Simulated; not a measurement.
# S12Pd2Ta4, PBE: a self-consistent calculation at fixed positions

Program: an electronic-structure code (development build), plane waves with its own PAW datasets. The cell is a slab in vacuum. It was generated, and needn't be a real material.

## Input

Lengths are in Å, energies in eV and positions fractional. Keys for the starting density, mixing and convergence are left out.

```yaml
crystal:
  lattice:
    - [8.918731, 0.0, 0.0]
    - [1.477344, 7.82116, 0.0]
    - [0.0, 0.0, 16.983886]
  atoms:
    - { symbol: S, position: [0.764761, 0.413515, 0.103835] }
    - { symbol: S, position: [0.780071, 0.692051, 0.256171] }
    - { symbol: S, position: [0.240917, 0.810382, 0.013274] }
    - { symbol: S, position: [0.250819, 0.09129, 0.166003] }
    - { symbol: Pd, position: [0.006565, 0.252401, 0.13264] }
    - { symbol: Pd, position: [0.018311, 0.52748, 0.279397] }
    - { symbol: S, position: [0.125032, 0.415193, 0.055706] }
    - { symbol: S, position: [0.138591, 0.699322, 0.201268] }
    - { symbol: S, position: [0.872836, 0.809577, 0.062853] }
    - { symbol: S, position: [0.895656, 0.086852, 0.212968] }
    - { symbol: Ta, position: [0.29881, 0.109748, 0.014579] }
    - { symbol: Ta, position: [0.302521, 0.397103, 0.170313] }
    - { symbol: Ta, position: [0.718772, 0.111853, 0.100033] }
    - { symbol: Ta, position: [0.721021, 0.383681, 0.249776] }
    - { symbol: S, position: [0.543842, 0.914246, 0.070273] }
    - { symbol: S, position: [0.558371, 0.189593, 0.217479] }
    - { symbol: S, position: [0.461681, 0.321311, 0.048526] }
    - { symbol: S, position: [0.470978, 0.591408, 0.198208] }
kpoints:
  mp_grid: { grid: [2, 3, 1], shift: [0.0, 0.0, 0.0] }
magnetization:
  spin_polarized: false
scf:
  occupations: { method: fermi_dirac }
  lower_state_search: "off"
hamiltonian:
  pseudopotentials: { kind: paw }
  xc: pbe
basis:
  ecutwfc: 420
```

## Result

- Free energy: -64500.9912 eV per cell, -3583.3884 eV per atom (its zero depends on the PAW datasets)
- Energy extrapolated to zero smearing: -64500.8229 eV per cell
- Valence electrons: 160
- k-points at the start of the run: 4
- Spin: not polarised

Electrons near each atom are the smooth valence density's integral over a sphere (radii in Å: S 1.32, Pd 1.40, Ta 1.40). The spheres may overlap, only waves up to 11 Å⁻¹ are summed, and the values aren't ionic charges.

| Atom | Electrons |
|---|---|
| S 1 | 5.35 |
| S 2 | 5.17 |
| S 3 | 5.04 |
| S 4 | 5.28 |
| Pd 5 | 17.66 |
| Pd 6 | 17.23 |
| S 7 | 5.41 |
| S 8 | 5.14 |
| S 9 | 4.98 |
| S 10 | 5.42 |
| Ta 11 | 10.88 |
| Ta 12 | 11.07 |
| Ta 13 | 11.08 |
| Ta 14 | 10.98 |
| S 15 | 5.20 |
| S 16 | 5.47 |
| S 17 | 5.37 |
| S 18 | 5.25 |

Long-wave Fourier components of the smooth valence density, as its integral over the cell times exp(-iG·r), in electrons:

| h k l | d, Å | Re | Im |
|---|---|---|---|
| 0 0 1 | 16.984 | 78.8 | -109 |
| 1 0 0 | 8.764 | 18.4 | -1.62 |
| 0 0 2 | 8.492 | -24.3 | -70.0 |
| 0 1 0 | 7.821 | -16.8 | -37.6 |
| 1 0 1 | 7.788 | 7.48 | -30.8 |
| 1 0 -1 | 7.788 | -10.4 | 8.24 |
| 0 1 1 | 7.104 | -12.1 | 0.32 |
| 0 1 -1 | 7.104 | 39.1 | -51.7 |
| 1 1 0 | 6.461 | -14.3 | 1.93 |
| 1 0 2 | 6.098 | -17.9 | -18.9 |
| 1 0 -2 | 6.098 | -15.6 | -14.8 |
| 1 1 1 | 6.039 | -1.73 | 4.82 |
| 1 1 -1 | 6.039 | -8.23 | -7.90 |
| 0 1 2 | 5.753 | 3.63 | -5.87 |

This state isn't known to be the ground state.
